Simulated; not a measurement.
# Os2S4, PBE0: a self-consistent calculation at fixed positions

Program: an electronic-structure code (development build), plane waves with its own PAW datasets. The cell is a known structure type with other elements put in, at an estimated volume. It was generated, and needn't be a real material.

## Input

Lengths are in Å, energies in eV and positions fractional. Keys for the starting density, mixing and convergence are left out.

```yaml
crystal:
  lattice:
    - [4.56669642, 0.0, 0.0]
    - [0.0, 5.57431884, 0.0]
    - [0.0, 0.0, 3.47600474]
  atoms:
    - { symbol: Os, position: [0.0, 0.0, 0.0], spin: 2.0 }
    - { symbol: Os, position: [0.5, 0.5, 0.5], spin: 2.0 }
    - { symbol: S, position: [0.1999, 0.37804, 0.0], spin: 0.0 }
    - { symbol: S, position: [0.8001, 0.62196, 0.0], spin: 0.0 }
    - { symbol: S, position: [0.6999, 0.12196, 0.5], spin: 0.0 }
    - { symbol: S, position: [0.3001, 0.87804, 0.5], spin: 0.0 }
kpoints:
  mp_grid: { grid: [2, 2, 3], shift: [0, 0, 0] }
magnetization:
  spin_polarized: true
scf:
  occupations: { method: fermi_dirac }
hamiltonian:
  pseudopotentials: { kind: paw }
  xc: pbe0
basis:
  ecutwfc: 420
```

## Result

The hybrid ran on the mesh above. Its free energy and density were then corrected to a 4×3×5 mesh, by adding the change that a PBE run showed between the two meshes.

- Free energy: -26380.1263 eV per cell, -4396.6877 eV per atom (its zero depends on the PAW datasets)
- Valence electrons: 56
- k-points at the start of the run: 8
- Spin: collinear, with every site's spin moment under 0.01 μB

Electrons near each atom are the smooth valence density's integral over a sphere (radii in Å: Os 1.40, S 1.32). The spheres may overlap, only waves up to 11 Å⁻¹ are summed, and the values aren't ionic charges.

| Atom | Electrons |
|---|---|
| Os 1 | 15.49 |
| Os 2 | 15.49 |
| S 3 | 5.79 |
| S 4 | 5.79 |
| S 5 | 5.79 |
| S 6 | 5.79 |

Long-wave Fourier components of the smooth valence density, as the integral over the cell of the density times exp(-iG·r), in electrons:

| h k l | d, Å | Re | Im |
|---|---|---|---|
| 1 1 0 | 3.533 | 18.3 | 0.00 |
| 1 -1 0 | 3.533 | 18.3 | 0.00 |
| 0 1 1 | 2.950 | 10.8 | 0.00 |
| 0 1 -1 | 2.950 | 10.8 | 0.00 |
| 0 2 0 | 2.787 | 17.2 | 0.00 |
| 1 0 1 | 2.766 | 19.4 | 0.00 |
| 1 0 -1 | 2.766 | 19.4 | 0.00 |
| 1 1 1 | 2.478 | -4.41 | 0.00 |
| 1 1 -1 | 2.478 | -4.41 | 0.00 |
| 1 -1 1 | 2.478 | 4.41 | 0.00 |
| 1 -1 -1 | 2.478 | 4.41 | 0.00 |
| 1 2 0 | 2.379 | 5.87 | 0.00 |
| 1 -2 0 | 2.379 | -5.87 | 0.00 |
| 2 0 0 | 2.283 | 8.31 | 0.00 |

This state isn't known to be the ground state.
